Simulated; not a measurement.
# Bi2Ag2K4, r2SCAN: a self-consistent calculation at fixed positions

Program: an electronic-structure code (development build), plane waves with its own PAW datasets. The cell is strained, with displaced atoms. It was generated, and needn't be a real material.

## Input

Lengths are in Å, energies in eV and positions fractional. Keys for the starting density, mixing and convergence are left out.

```yaml
crystal:
  lattice:
    - [5.284789, 4.15915, -0.087894]
    - [5.319471, -4.202855, -0.048286]
    - [0.081631, 0.029918, -6.299587]
  atoms:
    - { symbol: Bi, position: [0.238232, 0.767777, 0.755701] }
    - { symbol: Bi, position: [0.767252, 0.22969, 0.249837] }
    - { symbol: Ag, position: [0.488809, 0.499983, 0.998489] }
    - { symbol: Ag, position: [0.510866, 0.503246, 0.496425] }
    - { symbol: K, position: [0.674595, 0.977634, 0.734733] }
    - { symbol: K, position: [0.325072, 0.026461, 0.248578] }
    - { symbol: K, position: [0.974203, 0.677506, 0.271251] }
    - { symbol: K, position: [0.024727, 0.32898, 0.766686] }
kpoints:
  mp_grid: { grid: [3, 3, 3], shift: [0.0, 0.0, 0.0] }
magnetization:
  spin_polarized: false
scf:
  occupations: { method: fermi_dirac, width: 0.1195 }
  lower_state_search: "off"
hamiltonian:
  pseudopotentials: { kind: paw }
  xc: r2scan
basis:
  ecutwfc: 500
```

## Result

- Free energy: -46203.1876 eV per cell, -5775.3985 eV per atom (its zero depends on the PAW datasets)
- Energy extrapolated to zero smearing: -46203.1863 eV per cell
- Valence electrons: 104
- k-points at the start of the run: 14
- Spin: not polarised

Electrons near each atom are the smooth valence density's integral over a sphere (radii in Å: Bi 1.40, Ag 1.40, K 1.40). The spheres may overlap, only waves up to 11 Å⁻¹ are summed, and the values aren't ionic charges.

| Atom | Electrons |
|---|---|
| Bi 1 | 13.00 |
| Bi 2 | 13.00 |
| Ag 3 | 18.07 |
| Ag 4 | 18.07 |
| K 5 | 7.83 |
| K 6 | 7.83 |
| K 7 | 7.83 |
| K 8 | 7.83 |

Long-wave Fourier components of the smooth valence density, as the integral over the cell of the density times exp(-iG·r), in electrons:

| h k l | d, Å | Re | Im |
|---|---|---|---|
| 0 1 0 | 6.592 | -23.5 | 0.32 |
| 1 0 0 | 6.538 | -24.1 | -0.03 |
| 0 0 1 | 6.298 | -0.39 | -0.24 |
| 1 1 0 | 5.301 | 40.5 | -0.28 |
| 1 0 1 | 4.590 | 12.9 | -3.61 |
| 0 1 1 | 4.573 | -13.2 | -1.67 |
| 0 1 -1 | 4.535 | 12.1 | -1.22 |
| 1 0 -1 | 4.484 | -12.5 | -3.28 |
| 1 -1 0 | 4.181 | 1.47 | 0.72 |
| 1 1 1 | 4.108 | 1.24 | 0.38 |
| 1 1 -1 | 4.005 | 0.36 | 0.88 |
| 1 -1 1 | 3.499 | -17.8 | 1.65 |
| 1 -1 -1 | 3.468 | 17.3 | 2.98 |
| 0 2 0 | 3.296 | 14.1 | -0.83 |

This state isn't known to be the ground state.
